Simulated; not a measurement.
# Hg2Tm2Pb2Zn, a composed functional +U: a self-consistent calculation at fixed positions

Program: an electronic-structure code (development build), plane waves with its own PAW datasets. The cell is a crystal's, with a point defect. It was generated, and needn't be a real material.

## Input

Lengths are in Å, energies in eV and positions fractional. Keys for the starting density, mixing and convergence are left out.

```yaml
crystal:
  lattice:
    - [5.057729, 0.028499, 0.046433]
    - [-2.504184, 4.375864, -0.032985]
    - [0.069683, -0.016928, 7.527534]
  atoms:
    - { symbol: Hg, position: [0.314453, 0.67066, 0.248049] }
    - { symbol: Hg, position: [0.698281, 0.342747, 0.735938] }
    - { symbol: Tm, position: [0.056012, 0.009095, 0.985546] }
    - { symbol: Tm, position: [0.004434, 0.993917, 0.494984] }
    - { symbol: Pb, position: [0.346573, 0.656091, 0.75577] }
    - { symbol: Pb, position: [0.649341, 0.302172, 0.244822] }
    - { symbol: Zn, position: [0.518128, 0.523364, 0.462359] }
kpoints:
  mp_grid: { grid: [4, 4, 3], shift: [0.5, 0.5, 0.0] }
magnetization:
  spin_polarized: false
scf:
  occupations: { method: fermi_dirac }
hamiltonian:
  pseudopotentials: { kind: paw }
  xc: { exchange: r2scan, correlation: pbe }
  hubbard:
    projectors: all-electron-ortho-atomic
    sites: [{ species: Hg, l: d, u_eff: 9.69 }]
basis:
  ecutwfc: 500
```

## Result

- Free energy: -80652.6971 eV per cell, -11521.8139 eV per atom (its zero depends on the PAW datasets)
- Energy extrapolated to zero smearing: -80652.3892 eV per cell
- Valence electrons: 126
- k-points at the start of the run: 24
- Spin: not polarised

Electrons near each atom are the smooth valence density's integral over a sphere (radii in Å: Hg 1.40, Tm 1.40, Pb 1.40, Zn 1.40). The spheres may overlap, only waves up to 11 Å⁻¹ are summed, and the values aren't ionic charges.

| Atom | Electrons |
|---|---|
| Hg 1 | 18.87 |
| Hg 2 | 18.72 |
| Tm 3 | 20.78 |
| Tm 4 | 21.00 |
| Pb 5 | 12.20 |
| Pb 6 | 12.34 |
| Zn 7 | 12.32 |

Eigenvalues of the Hubbard occupation matrices (for one spin):

- Hg 1 5d: 0.99 0.99 0.99 1.00 1.00
- Hg 2 5d: 0.99 0.99 0.99 0.99 1.00

Long-wave Fourier components of the smooth valence density, as its integral over the cell times exp(-iG·r), in electrons:

| h k l | d, Å | Re | Im |
|---|---|---|---|
| 0 0 1 | 7.527 | -11.5 | -1.45 |
| 1 0 0 | 4.404 | 3.13 | -5.55 |
| 0 1 0 | 4.390 | 2.18 | 0.59 |
| 1 -1 0 | 4.361 | 17.4 | -5.26 |
| 1 0 1 | 3.824 | -3.67 | -3.66 |
| 1 -1 1 | 3.803 | -2.28 | -2.28 |
| 0 1 -1 | 3.800 | 0.15 | -1.87 |
| 0 1 1 | 3.784 | 18.5 | -1.77 |
| 1 0 -1 | 3.778 | 19.5 | -12.5 |
| 0 0 2 | 3.763 | -4.07 | 5.77 |
| 1 -1 -1 | 3.744 | -17.1 | -3.79 |
| 1 0 2 | 2.881 | 42.3 | -4.25 |
| 1 -1 2 | 2.875 | 57.1 | 2.91 |
| 0 1 -2 | 2.864 | 44.5 | -0.23 |

This state isn't known to be the ground state.
